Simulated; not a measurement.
# TlLa, a composed functional: a self-consistent calculation at fixed positions

Program: an electronic-structure code (development build), plane waves with its own PAW datasets. The cell is a known structure type with other elements put in, at an estimated volume. It was generated, and needn't be a real material.

## Input

Lengths are in Å, energies in eV and positions fractional. Keys for the starting density, mixing and convergence are left out.

```yaml
crystal:
  lattice:
    - [3.884739, 0.0, 0.0]
    - [0.0, 3.884739, 0.0]
    - [0.0, 0.0, 3.884739]
  atoms:
    - { symbol: Tl, position: [0.0, 0.0, 0.0] }
    - { symbol: La, position: [0.5, 0.5, 0.5] }
kpoints:
  mp_grid: { grid: [3, 3, 3], shift: [0, 0, 0] }
magnetization:
  spin_polarized: false
scf:
  occupations: { method: fermi_dirac }
hamiltonian:
  pseudopotentials: { kind: paw }
  xc: { preset: r2scan0, exx: 0.08 }
basis:
  ecutwfc: 500
```

## Result

The hybrid ran on the mesh above. Its free energy and density were then corrected to a 5×5×5 mesh, by adding the change that an r2SCAN run showed between the two meshes.

- Free energy: -17723.4462 eV per cell, -8861.7231 eV per atom (its zero depends on the PAW datasets)
- Valence electrons: 24
- k-points at the start of the run: 4
- Spin: not polarised

Electrons near each atom are the smooth valence density's integral over a sphere (radii in Å: Tl 1.40, La 1.40). The spheres may overlap, only waves up to 11 Å⁻¹ are summed, and the values aren't ionic charges.

| Atom | Electrons |
|---|---|
| Tl 1 | 11.43 |
| La 2 | 8.20 |

Long-wave Fourier components of the smooth valence density, as its integral over the cell times exp(-iG·r), in electrons:

| h k l | d, Å | Re | Im |
|---|---|---|---|
| 0 0 1 | 3.885 | 3.09 | 0.00 |
| 0 1 0 | 3.885 | 3.09 | 0.00 |
| 1 0 0 | 3.885 | 3.09 | 0.00 |
| 0 1 1 | 2.747 | 9.54 | 0.00 |
| 0 1 -1 | 2.747 | 9.54 | 0.00 |
| 1 0 1 | 2.747 | 9.54 | 0.00 |
| 1 0 -1 | 2.747 | 9.54 | 0.00 |
| 1 1 0 | 2.747 | 9.54 | 0.00 |
| 1 -1 0 | 2.747 | 9.54 | 0.00 |
| 1 1 1 | 2.243 | 2.46 | 0.00 |
| 1 1 -1 | 2.243 | 2.46 | 0.00 |
| 1 -1 1 | 2.243 | 2.46 | 0.00 |
| 1 -1 -1 | 2.243 | 2.46 | 0.00 |
| 0 0 2 | 1.942 | 4.87 | 0.00 |

This state isn't known to be the ground state.
